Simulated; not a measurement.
# S2Pb4, a composed functional: a self-consistent calculation at fixed positions

Program: an electronic-structure code (development build), plane waves with its own PAW datasets. The cell is a slab in vacuum. It was generated, and needn't be a real material.

## Input

Lengths are in Å, energies in eV and positions fractional. Keys for the starting density, mixing and convergence are left out.

```yaml
crystal:
  lattice:
    - [4.978785, 0.0, 0.0]
    - [2.248245, -4.395545, 0.0]
    - [0.0, 0.0, 17.379566]
  atoms:
    - { symbol: S, position: [0.153146, 0.236939, 0.120612] }
    - { symbol: S, position: [0.56973, 0.53043, 0.333941] }
    - { symbol: Pb, position: [0.364692, 0.592659, 0.161778] }
    - { symbol: Pb, position: [0.88782, 0.843344, 0.394065] }
    - { symbol: Pb, position: [0.82112, 0.808972, 0.048975] }
    - { symbol: Pb, position: [0.171059, 0.182376, 0.292884] }
kpoints:
  mp_grid: { grid: [4, 4, 1], shift: [0.5, 0.5, 0.0] }
magnetization:
  spin_polarized: false
scf:
  occupations: { method: methfessel_paxton, width: 0.1927 }
  lower_state_search: "off"
hamiltonian:
  pseudopotentials: { kind: paw }
  xc: { exchange: r2scan, correlation: pbe }
basis:
  ecutwfc: 500
```

## Result

- Free energy: -49486.3432 eV per cell, -8247.7239 eV per atom (its zero depends on the PAW datasets)
- Energy extrapolated to zero smearing: -49486.3471 eV per cell
- Valence electrons: 68
- k-points at the start of the run: 8
- Spin: not polarised

Electrons near each atom are the smooth valence density's integral over a sphere (radii in Å: S 1.32, Pb 1.40). The spheres may overlap, only waves up to 11 Å⁻¹ are summed, and the values aren't ionic charges.

| Atom | Electrons |
|---|---|
| S 1 | 5.30 |
| S 2 | 5.23 |
| Pb 3 | 11.99 |
| Pb 4 | 11.87 |
| Pb 5 | 11.86 |
| Pb 6 | 11.93 |

Long-wave Fourier components of the smooth valence density, as its integral over the cell times exp(-iG·r), in electrons:

| h k l | d, Å | Re | Im |
|---|---|---|---|
| 0 0 1 | 17.380 | 7.15 | -46.5 |
| 0 0 2 | 8.690 | -5.63 | -0.58 |
| 0 0 3 | 5.793 | 10.3 | -16.5 |
| 1 0 0 | 4.433 | 8.78 | -2.41 |
| 0 1 0 | 4.396 | 1.18 | 10.9 |
| 0 0 4 | 4.345 | -13.0 | -9.70 |
| 1 0 1 | 4.295 | -11.9 | -4.85 |
| 1 0 -1 | 4.295 | 5.83 | 1.92 |
| 0 1 1 | 4.261 | -2.27 | 6.10 |
| 0 1 -1 | 4.261 | -5.81 | 2.40 |
| 1 1 0 | 4.229 | -4.08 | 6.68 |
| 1 1 1 | 4.109 | -3.65 | 1.44 |
| 1 1 -1 | 4.109 | -1.86 | 2.15 |
| 1 0 2 | 3.949 | -1.94 | 25.0 |

This state isn't known to be the ground state.
